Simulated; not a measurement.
# ReO6Sr2Cd, a composed functional: a self-consistent calculation at fixed positions

Program: an electronic-structure code (development build), plane waves with its own PAW datasets. The cell is a slab in vacuum. It was generated, and needn't be a real material.

## Input

Lengths are in Å, energies in eV and positions fractional. Keys for the starting density, mixing and convergence are left out.

```yaml
crystal:
  lattice:
    - [5.705752, 0.0, 0.0]
    - [2.78107, -4.959222, 0.0]
    - [0.0, 0.0, 20.69426092]
  atoms:
    - { symbol: Re, position: [0.205367, 0.20144, 0.5892581] }
    - { symbol: O, position: [0.075783, 0.515523, 0.52645662] }
    - { symbol: O, position: [0.68786, 0.222189, 0.4107419] }
    - { symbol: O, position: [0.998505, 0.069276, 0.54646939] }
    - { symbol: O, position: [0.237462, 0.70376, 0.41902514] }
    - { symbol: O, position: [0.738747, 0.684995, 0.41255121] }
    - { symbol: O, position: [0.523126, 0.009792, 0.52444362] }
    - { symbol: Sr, position: [0.548648, 0.5429, 0.52325914] }
    - { symbol: Sr, position: [0.201115, 0.199653, 0.41099384] }
    - { symbol: Cd, position: [0.853835, 0.862033, 0.46673605] }
kpoints:
  mp_grid: { grid: [4, 4, 1], shift: [0.5, 0.0, 0.0] }
magnetization:
  spin_polarized: false
scf:
  occupations: { method: fermi_dirac }
  lower_state_search: "off"
hamiltonian:
  pseudopotentials: { kind: paw }
  xc:
    exchange: { pbe: { weight: 1.0, kappa: 0.469, mu: 0.209 } }
    correlation: pbesol
efield:
  axis: 3
  dipole_correction: true
  amplitude: 0.165
basis:
  ecutwfc: 420
```

## Result

- Free energy: -29558.8290 eV per cell, -2955.8829 eV per atom (its zero depends on the PAW datasets)
- Energy extrapolated to zero smearing: -29558.5892 eV per cell
- Valence electrons: 91
- k-points at the start of the run: 8
- Spin: not polarised

Electrons near each atom are the smooth valence density's integral over a sphere (radii in Å: Re 1.40, O 0.95, Sr 1.40, Cd 1.40). The spheres may overlap, only waves up to 11 Å⁻¹ are summed, and the values aren't ionic charges.

| Atom | Electrons |
|---|---|
| Re 1 | 13.57 |
| O 2 | 5.56 |
| O 3 | 5.39 |
| O 4 | 5.57 |
| O 5 | 5.40 |
| O 6 | 5.55 |
| O 7 | 5.59 |
| Sr 8 | 8.00 |
| Sr 9 | 7.93 |
| Cd 10 | 19.47 |

Long-wave Fourier components of the smooth valence density, as its integral over the cell times exp(-iG·r), in electrons:

| h k l | d, Å | Re | Im |
|---|---|---|---|
| 0 0 1 | 20.694 | -82.7 | -5.72 |
| 0 0 2 | 10.347 | 60.8 | 9.57 |
| 0 0 3 | 6.898 | -32.9 | -10.2 |
| 0 0 4 | 5.174 | 7.53 | 7.35 |
| 1 0 0 | 4.977 | 11.7 | 1.26 |
| 0 1 0 | 4.959 | 11.9 | -0.04 |
| 1 1 0 | 4.915 | -13.0 | 6.49 |
| 1 0 1 | 4.839 | -2.69 | -2.49 |
| 1 0 -1 | 4.839 | -18.8 | -3.06 |
| 0 1 1 | 4.823 | -3.29 | -1.55 |
| 0 1 -1 | 4.823 | -18.7 | -2.22 |
| 1 1 1 | 4.782 | 17.7 | -10.7 |
| 1 1 -1 | 4.782 | 4.96 | -4.18 |
| 1 0 2 | 4.485 | -5.63 | 6.58 |

This state isn't known to be the ground state.
